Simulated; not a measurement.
# Bi2YbBrO4, a composed functional: a self-consistent calculation at fixed positions

Program: an electronic-structure code (development build), plane waves with its own PAW datasets. The cell is a known structure type with other elements put in, then strained and with its atoms displaced. It was generated, and needn't be a real material.

## Input

Lengths are in Å, energies in eV and positions fractional. Keys for the starting density, mixing and convergence are left out.

```yaml
crystal:
  lattice:
    - [3.821939, 0.041522, -0.07945]
    - [0.041522, 3.901945, 0.003418]
    - [-0.186261, 0.008013, 9.125648]
  atoms:
    - { symbol: Bi, position: [0.499314, 0.502801, 0.71384] }
    - { symbol: Bi, position: [0.491298, 0.483599, 0.270414] }
    - { symbol: Yb, position: [0.007401, 0.00713, 0.002209] }
    - { symbol: Br, position: [0.017542, 0.997794, 0.498762] }
    - { symbol: O, position: [0.511371, 0.000494, 0.838406] }
    - { symbol: O, position: [0.995791, 0.516188, 0.845442] }
    - { symbol: O, position: [0.503895, 0.988922, 0.156777] }
    - { symbol: O, position: [0.962633, 0.503028, 0.17063] }
kpoints:
  mp_grid: { grid: [5, 5, 2], shift: [0.5, 0.5, 0.0] }
magnetization:
  spin_polarized: false
scf:
  occupations: { method: fermi_dirac }
  lower_state_search: standard
hamiltonian:
  pseudopotentials: { kind: paw }
  xc: { exchange: r2scan, correlation: pbe }
basis:
  ecutwfc: 500
```

## Result

- Free energy: -43694.1806 eV per cell, -5461.7726 eV per atom (its zero depends on the PAW datasets)
- Energy extrapolated to zero smearing: -43694.0684 eV per cell
- Valence electrons: 85
- k-points at the start of the run: 26
- Spin: not polarised

Electrons near each atom are the smooth valence density's integral over a sphere (radii in Å: Bi 1.40, Yb 1.40, Br 1.40, O 0.95). The spheres may overlap, only waves up to 11 Å⁻¹ are summed, and the values aren't ionic charges.

| Atom | Electrons |
|---|---|
| Bi 1 | 12.65 |
| Bi 2 | 12.85 |
| Yb 3 | 21.88 |
| Br 4 | 6.15 |
| O 5 | 5.71 |
| O 6 | 5.71 |
| O 7 | 5.76 |
| O 8 | 5.79 |

Long-wave Fourier components of the smooth valence density, as its integral over the cell times exp(-iG·r), in electrons:

| h k l | d, Å | Re | Im |
|---|---|---|---|
| 0 0 1 | 9.120 | 23.9 | -0.81 |
| 0 0 2 | 4.560 | -5.04 | -2.05 |
| 0 1 0 | 3.901 | 3.36 | -0.64 |
| 1 0 0 | 3.819 | 3.17 | -0.07 |
| 0 1 1 | 3.590 | 16.6 | -0.01 |
| 0 1 -1 | 3.584 | 18.8 | -0.49 |
| 1 0 -1 | 3.575 | 17.0 | 0.93 |
| 1 0 1 | 3.472 | 17.3 | 0.22 |
| 0 0 3 | 3.040 | 3.42 | 1.44 |
| 1 0 -2 | 2.989 | 32.7 | -3.06 |
| 0 1 2 | 2.968 | 33.9 | 0.13 |
| 0 1 -2 | 2.961 | 33.5 | -0.86 |
| 1 0 2 | 2.870 | 32.8 | 0.21 |
| 1 1 0 | 2.759 | 15.0 | -1.08 |

This state isn't known to be the ground state.
